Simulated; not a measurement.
# Ca2Se2, a composed functional: a self-consistent calculation at fixed positions

Program: an electronic-structure code (development build), plane waves with its own PAW datasets. The cell is a known structure type with other elements put in, then strained and with its atoms displaced. It was generated, and needn't be a real material.

## Input

Lengths are in Å, energies in eV and positions fractional. Keys for the starting density, mixing and convergence are left out.

```yaml
crystal:
  lattice:
    - [4.238227, -0.003282, 0.025297]
    - [-2.121955, 3.648749, -0.007316]
    - [0.041045, 0.00999, 6.869444]
  atoms:
    - { symbol: Ca, position: [0.984336, 0.997532, 0.003482] }
    - { symbol: Ca, position: [0.981683, 0.9897, 0.503986] }
    - { symbol: Se, position: [0.328615, 0.65993, 0.24807] }
    - { symbol: Se, position: [0.669659, 0.339893, 0.754028] }
kpoints:
  mp_grid: { grid: [5, 5, 3], shift: [0.5, 0.5, 0.5] }
magnetization:
  spin_polarized: false
scf:
  occupations: { method: fermi_dirac }
  lower_state_search: "off"
hamiltonian:
  pseudopotentials: { kind: paw }
  xc: { exchange: rpbe, correlation: pbe }
basis:
  ecutwfc: 420
```

## Result

- Free energy: -14600.2369 eV per cell, -3650.0592 eV per atom (its zero depends on the PAW datasets)
- Energy extrapolated to zero smearing: -14600.2369 eV per cell
- Valence electrons: 52
- k-points at the start of the run: 38
- Spin: not polarised

Electrons near each atom are the smooth valence density's integral over a sphere (radii in Å: Ca 1.40, Se 1.40). The spheres may overlap, only waves up to 11 Å⁻¹ are summed, and the values aren't ionic charges.

| Atom | Electrons |
|---|---|
| Ca 1 | 8.43 |
| Ca 2 | 8.41 |
| Se 3 | 15.15 |
| Se 4 | 15.15 |

Long-wave Fourier components of the smooth valence density, as its integral over the cell times exp(-iG·r), in electrons:

| h k l | d, Å | Re | Im |
|---|---|---|---|
| 0 0 1 | 6.869 | 0.56 | 0.02 |
| 1 -1 0 | 3.667 | 0.99 | 0.81 |
| 1 0 0 | 3.662 | 1.09 | 1.32 |
| 0 1 0 | 3.647 | -0.27 | 0.51 |
| 0 0 2 | 3.434 | -11.4 | -0.27 |
| 1 0 1 | 3.247 | -20.4 | -0.05 |
| 1 -1 1 | 3.247 | 19.9 | 0.18 |
| 0 1 1 | 3.225 | 19.1 | -0.39 |
| 1 -1 -1 | 3.223 | -20.3 | -0.05 |
| 0 1 -1 | 3.217 | -19.5 | -0.44 |
| 1 0 -1 | 3.216 | 19.9 | 0.11 |
| 1 0 2 | 2.520 | 18.1 | 0.50 |
| 1 -1 2 | 2.518 | 19.5 | 0.10 |
| 0 1 2 | 2.504 | 20.3 | -0.20 |

This state isn't known to be the ground state.
